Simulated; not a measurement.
# PtIn2, r2SCAN: a self-consistent calculation at fixed positions

Program: an electronic-structure code (development build), plane waves with its own PAW datasets. The cell matches entry 9009034 of the Crystallography Open Database, at 1.022 times its volume per atom.

## Input

Lengths are in Å, energies in eV and positions fractional. Keys for the starting density, mixing and convergence are left out.

```yaml
crystal:
  lattice:
    - [0.0, 3.199853, 3.199853]
    - [3.199853, 0.0, 3.199853]
    - [3.199853, 3.199853, 0.0]
  atoms:
    - { symbol: Pt, position: [0.0, 0.0, 0.0] }
    - { symbol: In, position: [0.25, 0.25, 0.25] }
    - { symbol: In, position: [0.75, 0.75, 0.75] }
kpoints:
  mp_grid: { grid: [5, 5, 5], shift: [0.0, 0.0, 0.0] }
magnetization:
  spin_polarized: false
scf:
  occupations: { method: fermi_dirac }
  lower_state_search: "off"
hamiltonian:
  pseudopotentials: { kind: paw }
  xc: r2scan
basis:
  ecutwfc: 500
```

## Result

- Free energy: -23762.2628 eV per cell, -7920.7543 eV per atom (its zero depends on the PAW datasets)
- Energy extrapolated to zero smearing: -23762.2397 eV per cell
- Valence electrons: 44
- k-points at the start of the run: 10
- Spin: not polarised

Electrons near each atom are the smooth valence density's integral over a sphere (radii in Å: Pt 1.40, In 1.40). The spheres may overlap, only waves up to 11 Å⁻¹ are summed, and the values aren't ionic charges.

| Atom | Electrons |
|---|---|
| Pt 1 | 17.15 |
| In 2 | 11.51 |
| In 3 | 11.51 |

Long-wave Fourier components of the smooth valence density, as its integral over the cell times exp(-iG·r), in electrons:

| h k l | d, Å | Re | Im |
|---|---|---|---|
| 0 0 1 | 3.695 | 12.8 | 0.00 |
| 0 1 0 | 3.695 | 12.8 | 0.00 |
| 1 0 0 | 3.695 | 12.8 | 0.00 |
| 1 1 1 | 3.695 | 12.8 | 0.00 |
| 0 1 1 | 3.200 | -4.37 | 0.00 |
| 1 0 1 | 3.200 | -4.37 | 0.00 |
| 1 1 0 | 3.200 | -4.37 | 0.00 |
| 0 1 -1 | 2.263 | 19.0 | 0.00 |
| 1 0 -1 | 2.263 | 19.0 | 0.00 |
| 1 1 2 | 2.263 | 19.0 | 0.00 |
| 1 2 1 | 2.263 | 19.0 | 0.00 |
| 1 -1 0 | 2.263 | 19.0 | 0.00 |
| 2 1 1 | 2.263 | 19.0 | 0.00 |
| 0 1 2 | 1.930 | 5.90 | 0.00 |

This state isn't known to be the ground state.
